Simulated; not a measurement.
# Ru2Pr2Si2, PBEsol with spin-orbit coupling: a self-consistent calculation at fixed positions

Program: an electronic-structure code (development build), plane waves with its own PAW datasets. The cell is a known structure type with other elements put in, at an estimated volume. It was generated, and needn't be a real material.

## Input

Lengths are in Å, energies in eV and positions fractional. Keys for the starting density, mixing and convergence are left out.

```yaml
crystal:
  lattice:
    - [4.257808, 0.0, 0.0]
    - [0.0, 4.257808, 0.0]
    - [0.0, 0.0, 6.993883]
  atoms:
    - { symbol: Ru, position: [0.75, 0.25, 0.0], spin: 2, spin_axis: [1.0, 0.0, 0.0] }
    - { symbol: Ru, position: [0.25, 0.75, 0.0], spin: 2, spin_axis: [1.0, 0.0, 0.0] }
    - { symbol: Pr, position: [0.25, 0.25, 0.676], spin: 2, spin_axis: [1.0, 0.0, 0.0] }
    - { symbol: Pr, position: [0.75, 0.75, 0.324], spin: 2, spin_axis: [1.0, 0.0, 0.0] }
    - { symbol: Si, position: [0.25, 0.25, 0.173] }
    - { symbol: Si, position: [0.75, 0.75, 0.827] }
kpoints:
  mp_grid: { grid: [4, 4, 3], shift: [0.0, 0.0, 0.0] }
magnetization:
  noncollinear: true
  spin_orbit: true
scf:
  occupations: { method: fermi_dirac }
hamiltonian:
  pseudopotentials: { kind: paw_fr }
  xc: pbesol
basis:
  ecutwfc: 420
```

## Result

- Free energy: -26579.3980 eV per cell, -4429.8997 eV per atom (its zero depends on the PAW datasets)
- Energy extrapolated to zero smearing: -26579.1531 eV per cell
- Valence electrons: 66
- k-points at the start of the run: 18
- Spin: spinor wavefunctions
- Total spin moment of the cell: about (4.7, 0.0, 0.0) μB

Electrons near each atom are the smooth valence density's integral over a sphere (radii in Å: Ru 1.40, Pr 1.40, Si 1.40). The spheres may overlap, only waves up to 11 Å⁻¹ are summed, and the values aren't ionic charges. The spin moments are the program's own, under a smooth weight round each atom that overlaps its neighbours', so an atom can show some of a neighbour's spin and they needn't add up to the total.

| Atom | Electrons | Spin moment (x, y, z), μB |
|---|---|---|
| Ru 1 | 15.36 | -0.05, 0.00, 0.00 |
| Ru 2 | 15.36 | -0.05, 0.00, 0.00 |
| Pr 3 | 10.44 | 1.90, 0.00, 0.00 |
| Pr 4 | 10.44 | 1.90, 0.00, 0.00 |
| Si 5 | 3.69 | 0.00, 0.00, 0.00 |
| Si 6 | 3.69 | 0.00, 0.00, 0.00 |

Long-wave Fourier components of the smooth valence density, as its integral over the cell times exp(-iG·r), in electrons:

| h k l | d, Å | Re | Im |
|---|---|---|---|
| 0 0 1 | 6.994 | 22.3 | 0.00 |
| 0 1 1 | 3.637 | 9.71 | 0.00 |
| 0 1 -1 | 3.637 | -9.71 | 0.00 |
| 1 0 1 | 3.637 | 9.71 | 0.00 |
| 1 0 -1 | 3.637 | -9.71 | 0.00 |
| 0 0 2 | 3.497 | 11.7 | 0.00 |
| 1 1 0 | 3.011 | 5.95 | 0.00 |
| 1 -1 0 | 3.011 | -5.95 | 0.00 |
| 1 1 1 | 2.765 | 21.5 | 0.00 |
| 1 1 -1 | 2.765 | 21.5 | 0.00 |
| 1 -1 1 | 2.765 | -21.5 | 0.00 |
| 1 -1 -1 | 2.765 | -21.5 | 0.00 |
| 0 1 2 | 2.702 | -8.81 | 0.00 |
| 0 1 -2 | 2.702 | 8.81 | 0.00 |

This state isn't known to be the ground state. An open f shell has many self-consistent states, and a run often ends in a higher one.
